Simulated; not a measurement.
# CNO3H3, r2SCAN: a self-consistent calculation at fixed positions

Program: an electronic-structure code (development build), plane waves with its own PAW datasets. The system is an isolated atom, molecule or cluster in a periodic box.

## Input

Lengths are in Å, energies in eV and positions fractional. Keys for the starting density, mixing and convergence are left out.

```yaml
crystal:
  lattice:
    - [11.467054, 0.0, 0.0]
    - [0.0, 11.467054, 0.0]
    - [0.0, 0.0, 11.467054]
  atoms:
    - { symbol: C, position: [0.5, 0.5, 0.5] }
    - { symbol: "N", position: [0.567121017, 0.567121017, 0.567121017] }
    - { symbol: O, position: [0.572129829, 0.427870171, 0.427870171] }
    - { symbol: H, position: [0.624102387, 0.375897613, 0.46988649] }
    - { symbol: O, position: [0.427870171, 0.572129829, 0.427870171] }
    - { symbol: H, position: [0.375897613, 0.624102387, 0.46988649] }
    - { symbol: O, position: [0.427870171, 0.427870171, 0.572129829] }
    - { symbol: H, position: [0.438556865, 0.438556865, 0.655432012] }
kpoints:
  mp_grid: { grid: [1, 1, 1], shift: [0.0, 0.0, 0.0] }
magnetization:
  spin_polarized: true
scf:
  occupations: { method: methfessel_paxton, width: 0.0428 }
hamiltonian:
  pseudopotentials: { kind: paw }
  xc: r2scan
total_charge: 1
basis:
  ecutwfc: 500
```

## Result

- Free energy: -2375.7780 eV per cell, -296.9722 eV per atom (its zero depends on the PAW datasets)
- Energy extrapolated to zero smearing: -2375.7780 eV per cell
- Valence electrons: 29
- k-points at the start of the run: 1
- Spin: collinear
- Total spin moment of the cell: about 1.0 μB

Electrons near each atom are the smooth valence density's integral over a sphere (radii in Å: C 1.06, N 1.02, O 0.95, H 0.66). The spheres may overlap, only waves up to 11 Å⁻¹ are summed, and the values aren't ionic charges. The spin moments are the program's own, from other spheres that don't overlap.

| Atom | Electrons | Spin moment, μB |
|---|---|---|
| C 1 | 5.37 | -0.02 |
| N 2 | 4.69 | 0.70 |
| O 3 | 5.86 | -0.06 |
| H 4 | 1.00 | 0.00 |
| O 5 | 5.86 | -0.06 |
| H 6 | 1.00 | 0.00 |
| O 7 | 5.88 | -0.04 |
| H 8 | 1.01 | 0.00 |

Long-wave Fourier components of the smooth valence density, as its integral over the cell times exp(-iG·r), in electrons:

| h k l | d, Å | Re | Im |
|---|---|---|---|
| 0 0 1 | 11.467 | -25.7 | -0.37 |
| 0 1 0 | 11.467 | -25.6 | -0.91 |
| 1 0 0 | 11.467 | -25.6 | -0.91 |
| 0 1 1 | 8.108 | 23.1 | 0.99 |
| 0 1 -1 | 8.108 | 22.1 | 0.47 |
| 1 0 1 | 8.108 | 23.1 | 0.99 |
| 1 0 -1 | 8.108 | 22.1 | 0.47 |
| 1 1 0 | 8.108 | 23.4 | 1.58 |
| 1 -1 0 | 8.108 | 21.8 | 0.00 |
| 1 1 1 | 6.620 | -21.7 | -3.38 |
| 1 1 -1 | 6.620 | -19.8 | 0.86 |
| 1 -1 1 | 6.620 | -19.3 | 1.77 |
| 1 -1 -1 | 6.620 | -19.3 | -1.77 |
| 0 0 2 | 5.734 | 17.1 | 0.93 |

This state isn't known to be the ground state.
